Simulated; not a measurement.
# As3Y, a composed functional: a self-consistent calculation at fixed positions

Program: an electronic-structure code (development build), plane waves with its own PAW datasets. The cell is a known structure type with other elements put in, then strained and with its atoms displaced. It was generated, and needn't be a real material.

## Input

Lengths are in Å, energies in eV and positions fractional. Keys for the starting density, mixing and convergence are left out.

```yaml
crystal:
  lattice:
    - [4.410898, 0.095233, -0.061227]
    - [0.095233, 4.13797, 0.065814]
    - [-0.061227, 0.065814, 4.293073]
  atoms:
    - { symbol: As, position: [0.957457, 0.499238, 0.463508] }
    - { symbol: As, position: [0.549276, 0.978255, 0.514315] }
    - { symbol: As, position: [0.51834, 0.563822, 0.064287] }
    - { symbol: "Y", position: [0.026798, 0.075605, 0.065685] }
kpoints:
  mp_grid: { grid: [4, 4, 4], shift: [0.0, 0.5, 0.5] }
magnetization:
  spin_polarized: false
scf:
  occupations: { method: fermi_dirac }
  lower_state_search: "off"
hamiltonian:
  pseudopotentials: { kind: paw }
  xc: { exchange: { b88: 0.73, pbe: 0.27 }, correlation: pbe }
basis:
  ecutwfc: 420
```

## Result

- Free energy: -18451.3336 eV per cell, -4612.8334 eV per atom (its zero depends on the PAW datasets)
- Energy extrapolated to zero smearing: -18451.2999 eV per cell
- Valence electrons: 56
- k-points at the start of the run: 32
- Spin: not polarised

Electrons near each atom are the smooth valence density's integral over a sphere (radii in Å: As 1.40, Y 1.40). The spheres may overlap, only waves up to 11 Å⁻¹ are summed, and the values aren't ionic charges.

| Atom | Electrons |
|---|---|
| As 1 | 14.24 |
| As 2 | 14.06 |
| As 3 | 14.11 |
| Y 4 | 9.10 |

Long-wave Fourier components of the smooth valence density, as its integral over the cell times exp(-iG·r), in electrons:

| h k l | d, Å | Re | Im |
|---|---|---|---|
| 1 0 0 | 4.406 | -4.57 | 7.08 |
| 0 0 1 | 4.290 | -6.00 | -9.40 |
| 0 1 0 | 4.133 | -4.77 | 2.91 |
| 1 0 -1 | 3.120 | -4.83 | -4.14 |
| 1 1 0 | 3.085 | -6.73 | -9.28 |
| 1 0 1 | 3.030 | -4.03 | -6.68 |
| 0 1 1 | 3.026 | -4.03 | 5.02 |
| 1 -1 0 | 2.949 | -4.23 | 6.09 |
| 0 1 -1 | 2.930 | -4.79 | -4.72 |
| 1 1 1 | 2.509 | 23.6 | -8.69 |
| 1 1 -1 | 2.501 | 30.3 | -2.30 |
| 1 -1 -1 | 2.480 | 26.6 | 5.47 |
| 1 -1 1 | 2.383 | 26.9 | -1.71 |
| 2 0 0 | 2.203 | 24.0 | -3.43 |

This state isn't known to be the ground state.
